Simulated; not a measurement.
# CuNiSb2, r2SCAN: a self-consistent calculation at fixed positions

Program: an electronic-structure code (development build), plane waves with its own PAW datasets. The cell is a slab in vacuum. It was generated, and needn't be a real material.

## Input

Lengths are in Å, energies in eV and positions fractional. Keys for the starting density, mixing and convergence are left out.

```yaml
crystal:
  lattice:
    - [4.060792, 0.0, 0.0]
    - [-2.050261, 6.274739, 0.0]
    - [0.0, 0.0, 18.69586335]
  atoms:
    - { symbol: Cu, position: [0.775617, 0.26573, 0.54152076] }
    - { symbol: Ni, position: [0.879153, 0.557244, 0.45464603] }
    - { symbol: Sb, position: [0.155861, 0.9736, 0.53259117] }
    - { symbol: Sb, position: [0.373269, 0.510882, 0.54535397] }
kpoints:
  mp_grid: { grid: [5, 3, 1], shift: [0.0, 0.0, 0.0] }
magnetization:
  spin_polarized: false
scf:
  occupations: { method: gaussian, width: 0.0112 }
  lower_state_search: "off"
hamiltonian:
  pseudopotentials: { kind: paw }
  xc: r2scan
efield:
  axis: 3
  dipole_correction: true
basis:
  ecutwfc: 500
```

## Result

- Free energy: -25471.0703 eV per cell, -6367.7676 eV per atom (its zero depends on the PAW datasets)
- Energy extrapolated to zero smearing: -25471.0695 eV per cell
- Valence electrons: 67
- k-points at the start of the run: 8
- Spin: not polarised

Electrons near each atom are the smooth valence density's integral over a sphere (radii in Å: Cu 1.40, Ni 1.38, Sb 1.40). The spheres may overlap, only waves up to 11 Å⁻¹ are summed, and the values aren't ionic charges.

| Atom | Electrons |
|---|---|
| Cu 1 | 18.56 |
| Ni 2 | 17.22 |
| Sb 3 | 12.89 |
| Sb 4 | 13.09 |

Long-wave Fourier components of the smooth valence density, as the integral over the cell of the density times exp(-iG·r), in electrons:

| h k l | d, Å | Re | Im |
|---|---|---|---|
| 0 0 1 | 18.696 | -63.9 | 7.01 |
| 0 0 2 | 9.348 | 55.3 | -12.9 |
| 0 1 0 | 6.275 | -17.5 | -8.73 |
| 0 0 3 | 6.232 | -42.7 | 17.1 |
| 0 1 1 | 5.949 | 21.9 | 11.3 |
| 0 1 -1 | 5.949 | 11.0 | 5.57 |
| 0 1 2 | 5.210 | -23.8 | -13.0 |
| 0 1 -2 | 5.210 | -3.20 | -2.01 |
| 0 0 4 | 4.674 | 28.1 | -19.2 |
| 0 1 3 | 4.422 | 23.3 | 13.8 |
| 0 1 -3 | 4.422 | -4.91 | -1.64 |
| 1 -1 0 | 3.867 | -11.3 | -14.0 |
| 1 0 0 | 3.860 | 11.9 | 9.77 |
| 1 -1 1 | 3.787 | 6.55 | 14.1 |

This state isn't known to be the ground state. Spin polarisation was switched off, and a magnetic state may lie much lower.
